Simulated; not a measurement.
# ZrRb2Cl6, a composed functional: a self-consistent calculation at fixed positions

Program: an electronic-structure code (development build), plane waves with its own PAW datasets. The cell matches entry 1010195 of the Crystallography Open Database, at 1.044 times its volume per atom.

## Input

Lengths are in Å, energies in eV and positions fractional. Keys for the starting density, mixing and convergence are left out.

```yaml
crystal:
  lattice:
    - [0.0, 5.16214, 5.16214]
    - [5.16214, 0.0, 5.16214]
    - [5.16214, 5.16214, 0.0]
  atoms:
    - { symbol: Zr, position: [0.0, 0.0, 0.0] }
    - { symbol: Rb, position: [0.25, 0.25, 0.25] }
    - { symbol: Rb, position: [0.75, 0.75, 0.75] }
    - { symbol: Cl, position: [0.76, 0.24, 0.24] }
    - { symbol: Cl, position: [0.24, 0.76, 0.24] }
    - { symbol: Cl, position: [0.24, 0.76, 0.76] }
    - { symbol: Cl, position: [0.76, 0.24, 0.76] }
    - { symbol: Cl, position: [0.24, 0.24, 0.76] }
    - { symbol: Cl, position: [0.76, 0.76, 0.24] }
kpoints:
  mp_grid: { grid: [2, 2, 2], shift: [0, 0, 0] }
magnetization:
  spin_polarized: false
scf:
  occupations: { method: fermi_dirac }
hamiltonian:
  pseudopotentials: { kind: paw }
  xc: { preset: r2scan0, exx: 0.228 }
basis:
  ecutwfc: 500
```

## Result

The hybrid ran on the mesh above. Its free energy and density were then corrected to a 3×3×3 mesh, by adding the change that an r2SCAN run showed between the two meshes.

- Free energy: -17270.7883 eV per cell, -1918.9765 eV per atom (its zero depends on the PAW datasets)
- Valence electrons: 72
- k-points at the start of the run: 3
- Spin: not polarised

Electrons near each atom are the smooth valence density's integral over a sphere (radii in Å: Zr 1.40, Rb 1.40, Cl 1.28). The spheres may overlap, only waves up to 11 Å⁻¹ are summed, and the values aren't ionic charges.

| Atom | Electrons |
|---|---|
| Zr 1 | 9.85 |
| Rb 2 | 7.43 |
| Rb 3 | 7.43 |
| Cl 4 | 6.26 |
| Cl 5 | 6.26 |
| Cl 6 | 6.26 |
| Cl 7 | 6.26 |
| Cl 8 | 6.26 |
| Cl 9 | 6.26 |

Long-wave Fourier components of the smooth valence density, as its integral over the cell times exp(-iG·r), in electrons:

| h k l | d, Å | Re | Im |
|---|---|---|---|
| 0 0 1 | 5.961 | 11.7 | 0.00 |
| 0 1 0 | 5.961 | 11.7 | 0.00 |
| 1 0 0 | 5.961 | 11.7 | 0.00 |
| 1 1 1 | 5.961 | 11.7 | 0.00 |
| 0 1 1 | 5.162 | 7.06 | 0.00 |
| 1 0 1 | 5.162 | 7.06 | 0.00 |
| 1 1 0 | 5.162 | 7.06 | 0.00 |
| 0 1 -1 | 3.650 | 8.45 | 0.00 |
| 1 0 -1 | 3.650 | 8.45 | 0.00 |
| 1 1 2 | 3.650 | 8.45 | 0.00 |
| 1 2 1 | 3.650 | 8.45 | 0.00 |
| 1 -1 0 | 3.650 | 8.45 | 0.00 |
| 2 1 1 | 3.650 | 8.45 | 0.00 |
| 0 1 2 | 3.113 | 5.46 | 0.00 |

This state isn't known to be the ground state.
